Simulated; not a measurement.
# Sb2LuPt2, PBE: a self-consistent calculation at fixed positions

Program: an electronic-structure code (development build), plane waves with its own PAW datasets. The cell is a known structure type with other elements put in, then strained and with its atoms displaced. It was generated, and needn't be a real material.

## Input

Lengths are in Å, energies in eV and positions fractional. Keys for the starting density, mixing and convergence are left out.

```yaml
crystal:
  lattice:
    - [-0.000613, 4.259811, 0.107145]
    - [4.241358, -0.000613, -0.033791]
    - [2.15869, 2.008101, -5.020361]
  atoms:
    - { symbol: Sb, position: [0.380067, 0.383476, 0.254443] }
    - { symbol: Sb, position: [0.619434, 0.638303, 0.752479] }
    - { symbol: Lu, position: [0.999811, 0.002982, 0.993118] }
    - { symbol: Pt, position: [0.75241, 0.246743, 0.504418] }
    - { symbol: Pt, position: [0.245562, 0.761695, 0.497441] }
kpoints:
  mp_grid: { grid: [5, 5, 4], shift: [0.5, 0.0, 0.0] }
magnetization:
  spin_polarized: false
scf:
  occupations: { method: fermi_dirac }
  lower_state_search: "off"
hamiltonian:
  pseudopotentials: { kind: paw }
  xc: pbe
basis:
  ecutwfc: 420
```

## Result

- Free energy: -52746.9395 eV per cell, -10549.3879 eV per atom (its zero depends on the PAW datasets)
- Energy extrapolated to zero smearing: -52746.9164 eV per cell
- Valence electrons: 91
- k-points at the start of the run: 51
- Spin: not polarised

Electrons near each atom are the smooth valence density's integral over a sphere (radii in Å: Sb 1.40, Lu 1.40, Pt 1.40). The spheres may overlap, only waves up to 11 Å⁻¹ are summed, and the values aren't ionic charges.

| Atom | Electrons |
|---|---|
| Sb 1 | 13.86 |
| Sb 2 | 13.85 |
| Lu 3 | 22.86 |
| Pt 4 | 17.57 |
| Pt 5 | 17.56 |

Long-wave Fourier components of the smooth valence density, as its integral over the cell times exp(-iG·r), in electrons:

| h k l | d, Å | Re | Im |
|---|---|---|---|
| 0 0 1 | 5.052 | -8.66 | 1.10 |
| 1 0 0 | 3.993 | 4.49 | 0.00 |
| 0 1 1 | 3.932 | 3.68 | 1.89 |
| 0 1 0 | 3.889 | 5.95 | 0.62 |
| 1 0 1 | 3.855 | 3.88 | 1.16 |
| 1 1 1 | 3.005 | 12.9 | -0.57 |
| 1 -1 0 | 3.004 | 13.0 | 0.87 |
| 1 0 -1 | 2.707 | 27.2 | -0.42 |
| 0 1 2 | 2.658 | 27.0 | -0.17 |
| 1 -1 -1 | 2.635 | 35.5 | 0.42 |
| 0 1 -1 | 2.618 | 25.6 | -1.47 |
| 1 1 0 | 2.610 | 34.8 | -0.66 |
| 1 0 2 | 2.580 | 28.0 | 0.88 |
| 1 1 2 | 2.556 | 33.3 | 0.54 |

This state isn't known to be the ground state.
